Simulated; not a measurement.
# Sm3NIn, PBE: a self-consistent calculation at fixed positions

Program: an electronic-structure code (development build), plane waves with its own PAW datasets. The cell is strained, with displaced atoms. It was generated, and needn't be a real material.

## Input

Lengths are in Å, energies in eV and positions fractional. Keys for the starting density, mixing and convergence are left out.

```yaml
crystal:
  lattice:
    - [4.759164, 0.015411, 0.009498]
    - [0.015411, 4.728864, 0.010422]
    - [0.009498, 0.010422, 4.760682]
  atoms:
    - { symbol: Sm, position: [0.500545, 0.526286, 0.988715] }
    - { symbol: Sm, position: [0.994704, 0.510717, 0.47783] }
    - { symbol: Sm, position: [0.535282, 0.010896, 0.492575] }
    - { symbol: "N", position: [0.503408, 0.502096, 0.497413] }
    - { symbol: In, position: [0.015589, 0.97514, 0.989554] }
kpoints:
  mp_grid: { grid: [4, 4, 4], shift: [0.0, 0.5, 0.0] }
magnetization:
  spin_polarized: false
scf:
  occupations: { method: fermi_dirac }
  lower_state_search: "off"
hamiltonian:
  pseudopotentials: { kind: paw }
  xc: pbe
basis:
  ecutwfc: 420
```

## Result

- Free energy: -30706.2694 eV per cell, -6141.2539 eV per atom (its zero depends on the PAW datasets)
- Energy extrapolated to zero smearing: -30705.2757 eV per cell
- Valence electrons: 66
- k-points at the start of the run: 32
- Spin: not polarised

Electrons near each atom are the smooth valence density's integral over a sphere (radii in Å: Sm 1.40, N 1.02, In 1.40). The spheres may overlap, only waves up to 11 Å⁻¹ are summed, and the values aren't ionic charges.

| Atom | Electrons |
|---|---|
| Sm 1 | 13.89 |
| Sm 2 | 13.89 |
| Sm 3 | 13.90 |
| N 4 | 4.91 |
| In 5 | 11.62 |

Long-wave Fourier components of the smooth valence density, as the integral over the cell of the density times exp(-iG·r), in electrons:

| h k l | d, Å | Re | Im |
|---|---|---|---|
| 0 0 1 | 4.761 | -6.12 | -0.78 |
| 1 0 0 | 4.759 | -5.96 | 2.21 |
| 0 1 0 | 4.729 | -6.14 | 3.65 |
| 1 0 1 | 3.372 | 2.54 | -4.27 |
| 1 1 0 | 3.365 | 2.77 | 1.81 |
| 0 1 1 | 3.362 | 2.34 | 3.65 |
| 1 0 -1 | 3.359 | 2.14 | -2.32 |
| 0 1 -1 | 3.348 | 2.60 | 2.02 |
| 1 -1 0 | 3.344 | 2.28 | -0.11 |
| 1 1 1 | 2.756 | 27.1 | -0.92 |
| 1 1 -1 | 2.740 | 26.5 | -5.70 |
| 1 -1 -1 | 2.736 | 26.7 | -3.24 |
| 1 -1 1 | 2.736 | 26.7 | 1.53 |
| 0 0 2 | 2.380 | 28.1 | 4.24 |

This state isn't known to be the ground state. Spin polarisation was switched off, and a magnetic state may lie much lower.
